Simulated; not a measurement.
# Sr2H4Ga4, PBEsol: a self-consistent calculation at fixed positions

Program: an electronic-structure code (development build), plane waves with its own PAW datasets. The cell is a known structure type with other elements put in, at an estimated volume. It was generated, and needn't be a real material.

## Input

Lengths are in Å, energies in eV and positions fractional. Keys for the starting density, mixing and convergence are left out.

```yaml
crystal:
  lattice:
    - [0.0, 4.85483, 3.111448]
    - [0.0, -4.85483, 3.111448]
    - [5.535765, 0.0, -3.111448]
  atoms:
    - { symbol: Sr, position: [0.0, 0.0, 0.0] }
    - { symbol: Sr, position: [0.75, 0.25, 0.5] }
    - { symbol: H, position: [0.323, 0.677, 0.0] }
    - { symbol: H, position: [0.677, 0.323, 0.0] }
    - { symbol: H, position: [0.427, 0.573, 0.5] }
    - { symbol: H, position: [0.073, 0.927, 0.5] }
    - { symbol: Ga, position: [0.3698, 0.3698, 0.7396] }
    - { symbol: Ga, position: [0.6302, 0.6302, 0.2604] }
    - { symbol: Ga, position: [0.3802, 0.8802, 0.7604] }
    - { symbol: Ga, position: [0.1198, 0.6198, 0.2396] }
kpoints:
  mp_grid: { grid: [4, 4, 3], shift: [0.0, 0.0, 0.5] }
magnetization:
  spin_polarized: false
scf:
  occupations: { method: gaussian, width: 0.0259 }
  lower_state_search: "off"
hamiltonian:
  pseudopotentials: { kind: paw }
  xc: pbesol
basis:
  ecutwfc: 420
```

## Result

- Free energy: -22017.7677 eV per cell, -2201.7768 eV per atom (its zero depends on the PAW datasets)
- Energy extrapolated to zero smearing: -22017.7675 eV per cell
- Valence electrons: 76
- k-points at the start of the run: 17
- Spin: not polarised

Electrons near each atom are the smooth valence density's integral over a sphere (radii in Å: Sr 1.40, H 0.66, Ga 1.40). The spheres may overlap, only waves up to 11 Å⁻¹ are summed, and the values aren't ionic charges.

| Atom | Electrons |
|---|---|
| Sr 1 | 8.05 |
| Sr 2 | 8.05 |
| H 3 | 0.53 |
| H 4 | 0.53 |
| H 5 | 0.53 |
| H 6 | 0.53 |
| Ga 7 | 11.87 |
| Ga 8 | 11.87 |
| Ga 9 | 11.87 |
| Ga 10 | 11.87 |

Long-wave Fourier components of the smooth valence density, as its integral over the cell times exp(-iG·r), in electrons:

| h k l | d, Å | Re | Im |
|---|---|---|---|
| 0 1 0 | 4.736 | -8.94 | 8.94 |
| 0 1 -1 | 4.736 | -8.92 | -8.92 |
| 1 0 0 | 4.736 | -8.94 | -8.94 |
| 1 0 -1 | 4.736 | -8.92 | 8.92 |
| 1 -1 1 | 3.650 | 6.84 | 0.00 |
| 1 -1 -1 | 3.650 | 6.84 | 0.00 |
| 0 1 1 | 3.017 | 18.2 | 18.2 |
| 0 1 -2 | 3.017 | 18.1 | -18.1 |
| 1 0 1 | 3.017 | 18.2 | -18.2 |
| 1 0 -2 | 3.017 | 18.1 | 18.1 |
| 1 -2 0 | 2.779 | -6.49 | 6.49 |
| 1 -2 1 | 2.779 | -6.49 | -6.49 |
| 2 -1 0 | 2.779 | -6.49 | 6.49 |
| 2 -1 -1 | 2.779 | -6.49 | -6.49 |

This state isn't known to be the ground state.
